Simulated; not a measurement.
# TiCVBi2N2, PBE: a self-consistent calculation at fixed positions

Program: an electronic-structure code (development build), plane waves with its own PAW datasets. The cell is a stack of two films. It was generated, and needn't be a real material.

## Input

Lengths are in Å, energies in eV and positions fractional. Keys for the starting density, mixing and convergence are left out.

```yaml
crystal:
  lattice:
    - [4.281902, 0.084675, 0.026693]
    - [0.071016, 3.579525, -0.024727]
    - [0.049756, -0.054956, 8.081507]
  atoms:
    - { symbol: Ti, position: [0.506073, 0.520673, 0.10144] }
    - { symbol: C, position: [0.031692, 0.489755, 0.110257] }
    - { symbol: V, position: [0.291417, 0.453576, 0.63135] }
    - { symbol: Bi, position: [0.814785, 0.920817, 0.840967] }
    - { symbol: Bi, position: [0.776364, 0.931186, 0.402417] }
    - { symbol: "N", position: [0.820237, 0.40155, 0.620981] }
    - { symbol: "N", position: [0.253235, 0.949432, 0.617191] }
kpoints:
  mp_grid: { grid: [4, 5, 3], shift: [0.5, 0.0, 0.5] }
magnetization:
  spin_polarized: false
scf:
  occupations: { method: fermi_dirac }
  lower_state_search: "off"
hamiltonian:
  pseudopotentials: { kind: paw }
  xc: pbe
basis:
  ecutwfc: 420
```

## Result

- Free energy: -31218.5845 eV per cell, -4459.7978 eV per atom (its zero depends on the PAW datasets)
- Energy extrapolated to zero smearing: -31218.4995 eV per cell
- Valence electrons: 69
- k-points at the start of the run: 30
- Spin: not polarised

Electrons near each atom are the smooth valence density's integral over a sphere (radii in Å: Ti 1.40, C 1.06, V 1.40, Bi 1.40, N 1.02). The spheres may overlap, only waves up to 11 Å⁻¹ are summed, and the values aren't ionic charges.

| Atom | Electrons |
|---|---|
| Ti 1 | 10.85 |
| C 2 | 3.45 |
| V 3 | 13.12 |
| Bi 4 | 12.74 |
| Bi 5 | 12.67 |
| N 6 | 4.74 |
| N 7 | 5.00 |

Long-wave Fourier components of the smooth valence density, as its integral over the cell times exp(-iG·r), in electrons:

| h k l | d, Å | Re | Im |
|---|---|---|---|
| 0 0 1 | 8.080 | -7.10 | 9.93 |
| 1 0 0 | 4.279 | -0.94 | 9.53 |
| 0 0 2 | 4.040 | 2.17 | -10.6 |
| 1 0 1 | 3.802 | 1.51 | 8.26 |
| 1 0 -1 | 3.762 | -8.11 | -1.33 |
| 0 1 0 | 3.577 | -2.70 | 5.52 |
| 0 1 -1 | 3.288 | -6.79 | 0.13 |
| 0 1 1 | 3.254 | -3.51 | 4.47 |
| 1 0 2 | 2.957 | -24.4 | 9.37 |
| 1 0 -2 | 2.919 | 19.6 | -9.09 |
| 1 1 0 | 2.800 | 3.24 | 14.9 |
| 0 1 -2 | 2.697 | 6.11 | -26.7 |
| 0 0 3 | 2.693 | 1.63 | -4.16 |
| 1 -1 0 | 2.692 | 14.2 | 13.2 |

This state isn't known to be the ground state.
